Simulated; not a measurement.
# S4Tl3Ta, PBE: a self-consistent calculation at fixed positions

Program: an electronic-structure code (development build), plane waves with its own PAW datasets. The cell is strained, with displaced atoms. It was generated, and needn't be a real material.

## Input

Lengths are in Å, energies in eV and positions fractional. Keys for the starting density, mixing and convergence are left out.

```yaml
crystal:
  lattice:
    - [-3.718827, 3.772369, 3.983868]
    - [3.802637, -3.52511, 3.820418]
    - [3.857548, 3.663831, -3.736609]
  atoms:
    - { symbol: S, position: [0.379331, 0.334605, 0.352806] }
    - { symbol: S, position: [0.625495, 0.987194, 0.991767] }
    - { symbol: S, position: [0.063298, 0.005953, 0.621269] }
    - { symbol: S, position: [0.960496, 0.629541, 0.953441] }
    - { symbol: Tl, position: [0.994071, 0.515954, 0.509556] }
    - { symbol: Tl, position: [0.457403, 0.026937, 0.473533] }
    - { symbol: Tl, position: [0.468369, 0.448392, 0.933563] }
    - { symbol: Ta, position: [0.059387, 0.077698, 0.031519] }
kpoints:
  mp_grid: { grid: [3, 3, 4], shift: [0.0, 0.0, 0.5] }
magnetization:
  spin_polarized: false
scf:
  occupations: { method: fermi_dirac }
  lower_state_search: "off"
hamiltonian:
  pseudopotentials: { kind: paw }
  xc: pbe
basis:
  ecutwfc: 420
```

## Result

- Free energy: -47874.5510 eV per cell, -5984.3189 eV per atom (its zero depends on the PAW datasets)
- Energy extrapolated to zero smearing: -47874.5491 eV per cell
- Valence electrons: 76
- k-points at the start of the run: 18
- Spin: not polarised

Electrons near each atom are the smooth valence density's integral over a sphere (radii in Å: S 1.32, Tl 1.40, Ta 1.40). The spheres may overlap, only waves up to 11 Å⁻¹ are summed, and the values aren't ionic charges.

| Atom | Electrons |
|---|---|
| S 1 | 5.69 |
| S 2 | 5.12 |
| S 3 | 5.23 |
| S 4 | 5.15 |
| Tl 5 | 11.18 |
| Tl 6 | 11.28 |
| Tl 7 | 11.20 |
| Ta 8 | 11.17 |

Long-wave Fourier components of the smooth valence density, as the integral over the cell of the density times exp(-iG·r), in electrons:

| h k l | d, Å | Re | Im |
|---|---|---|---|
| 1 0 0 | 5.555 | 1.80 | -8.64 |
| 0 1 0 | 5.515 | 2.98 | -9.13 |
| 0 0 1 | 5.426 | 1.89 | 2.24 |
| 1 0 -1 | 5.407 | 1.51 | 1.43 |
| 1 -1 0 | 5.236 | 4.08 | -9.21 |
| 0 1 -1 | 5.209 | 3.58 | 2.80 |
| 1 1 -1 | 3.895 | 21.4 | -3.39 |
| 1 -1 -1 | 3.828 | 22.2 | 4.25 |
| 1 -1 1 | 3.711 | 23.8 | 7.21 |
| 1 1 0 | 3.260 | -6.80 | 3.41 |
| 0 1 1 | 3.214 | -3.15 | -3.81 |
| 1 0 1 | 3.186 | -2.14 | 4.23 |
| 2 0 -1 | 3.174 | -3.74 | -11.3 |
| 1 0 -2 | 3.102 | 1.60 | 12.3 |

This state isn't known to be the ground state.
